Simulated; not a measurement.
# P8ErPt3, PBE: a self-consistent calculation at fixed positions

Program: an electronic-structure code (development build), plane waves with its own PAW datasets. The cell is a stack of two films. It was generated, and needn't be a real material.

## Input

Lengths are in Å, energies in eV and positions fractional. Keys for the starting density, mixing and convergence are left out.

```yaml
crystal:
  lattice:
    - [3.663895, -0.008126, -0.01134]
    - [0.009296, -4.22299, 0.012252]
    - [-0.044242, -0.041783, 14.297101]
  atoms:
    - { symbol: P, position: [0.826451, 0.450389, 0.098438] }
    - { symbol: P, position: [0.340904, 0.436983, 0.442123] }
    - { symbol: P, position: [0.326099, 0.957693, 0.23832] }
    - { symbol: P, position: [0.83544, 0.961966, 0.57909] }
    - { symbol: P, position: [0.833332, 0.626778, 0.236179] }
    - { symbol: P, position: [0.33572, 0.610862, 0.575575] }
    - { symbol: P, position: [0.331397, 0.110231, 0.10097] }
    - { symbol: P, position: [0.854855, 0.129334, 0.438949] }
    - { symbol: Er, position: [0.062869, 0.485969, 0.774689] }
    - { symbol: Pt, position: [0.064432, 0.986903, 0.924429] }
    - { symbol: Pt, position: [0.573552, 0.970602, 0.776518] }
    - { symbol: Pt, position: [0.572799, 0.455715, 0.922755] }
kpoints:
  mp_grid: { grid: [5, 4, 2], shift: [0.5, 0.5, 0.5] }
magnetization:
  spin_polarized: false
scf:
  occupations: { method: fermi_dirac }
  lower_state_search: "off"
hamiltonian:
  pseudopotentials: { kind: paw }
  xc: pbe
basis:
  ecutwfc: 420
```

## Result

- Free energy: -55700.0944 eV per cell, -4641.6745 eV per atom (its zero depends on the PAW datasets)
- Energy extrapolated to zero smearing: -55699.7404 eV per cell
- Valence electrons: 116
- k-points at the start of the run: 20
- Spin: not polarised

Electrons near each atom are the smooth valence density's integral over a sphere (radii in Å: P 1.39, Er 1.40, Pt 1.40). The spheres may overlap, only waves up to 11 Å⁻¹ are summed, and the values aren't ionic charges.

| Atom | Electrons |
|---|---|
| P 1 | 4.75 |
| P 2 | 4.90 |
| P 3 | 4.77 |
| P 4 | 4.66 |
| P 5 | 4.72 |
| P 6 | 4.79 |
| P 7 | 4.80 |
| P 8 | 4.79 |
| Er 9 | 20.23 |
| Pt 10 | 16.92 |
| Pt 11 | 17.03 |
| Pt 12 | 16.99 |

Long-wave Fourier components of the smooth valence density, as its integral over the cell times exp(-iG·r), in electrons:

| h k l | d, Å | Re | Im |
|---|---|---|---|
| 0 0 1 | 14.297 | 28.6 | 40.7 |
| 0 0 2 | 7.148 | -10.7 | 28.0 |
| 0 0 3 | 4.766 | -18.4 | 0.58 |
| 0 1 0 | 4.223 | -3.10 | -2.22 |
| 0 1 1 | 4.056 | -1.05 | -6.83 |
| 0 1 -1 | 4.043 | 0.65 | 0.29 |
| 1 0 0 | 3.664 | 4.10 | -0.18 |
| 0 1 2 | 3.645 | 6.46 | -7.09 |
| 0 1 -2 | 3.627 | -0.50 | -4.75 |
| 0 0 4 | 3.574 | 13.6 | 5.29 |
| 1 0 -1 | 3.554 | 0.40 | -2.78 |
| 1 0 1 | 3.544 | 0.83 | 4.24 |
| 1 0 -2 | 3.269 | -2.91 | -0.32 |
| 1 0 2 | 3.252 | -3.58 | 1.99 |

This state isn't known to be the ground state.
